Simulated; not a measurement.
# La, PBE: a self-consistent calculation at fixed positions

Program: an electronic-structure code (development build), plane waves with its own PAW datasets. The cell is a known structure type with other elements put in, at an estimated volume. It was generated, and needn't be a real material.

## Input

Lengths are in Å, energies in eV and positions fractional. Keys for the starting density, mixing and convergence are left out.

```yaml
crystal:
  lattice:
    - [0.0, 2.528296, 2.528296]
    - [2.528296, 0.0, 2.528296]
    - [2.528296, 2.528296, 0.0]
  atoms:
    - { symbol: La, position: [0.0, 0.0, 0.0] }
kpoints:
  mp_grid: { grid: [6, 6, 6], shift: [0.0, 0.0, 0.0] }
magnetization:
  spin_polarized: false
scf:
  occupations: { method: fermi_dirac }
  lower_state_search: "off"
hamiltonian:
  pseudopotentials: { kind: paw }
  xc: pbe
basis:
  ecutwfc: 420
```

## Result

- Free energy: -6250.0655 eV per cell, -6250.0655 eV per atom (its zero depends on the PAW datasets)
- Energy extrapolated to zero smearing: -6250.0355 eV per cell
- Valence electrons: 11
- k-points at the start of the run: 16
- Spin: not polarised

Electrons near each atom are the smooth valence density's integral over a sphere (radii in Å: La 1.40). The spheres may overlap, only waves up to 11 Å⁻¹ are summed, and the values aren't ionic charges.

| Atom | Electrons |
|---|---|
| La 1 | 8.37 |

Long-wave Fourier components of the smooth valence density, as its integral over the cell times exp(-iG·r), in electrons:

| h k l | d, Å | Re | Im |
|---|---|---|---|
| 0 0 1 | 2.919 | 3.77 | 0.00 |
| 0 1 0 | 2.919 | 3.77 | 0.00 |
| 1 0 0 | 2.919 | 3.77 | 0.00 |
| 1 1 1 | 2.919 | 3.77 | 0.00 |
| 0 1 1 | 2.528 | 2.82 | 0.00 |
| 1 0 1 | 2.528 | 2.82 | 0.00 |
| 1 1 0 | 2.528 | 2.82 | 0.00 |
| 0 1 -1 | 1.788 | 0.84 | 0.00 |
| 1 0 -1 | 1.788 | 0.84 | 0.00 |
| 1 1 2 | 1.788 | 0.84 | 0.00 |
| 1 -1 0 | 1.788 | 0.84 | 0.00 |
| 1 2 1 | 1.788 | 0.84 | 0.00 |
| 2 1 1 | 1.788 | 0.84 | 0.00 |
| 0 1 2 | 1.525 | 0.14 | 0.00 |

This state isn't known to be the ground state.
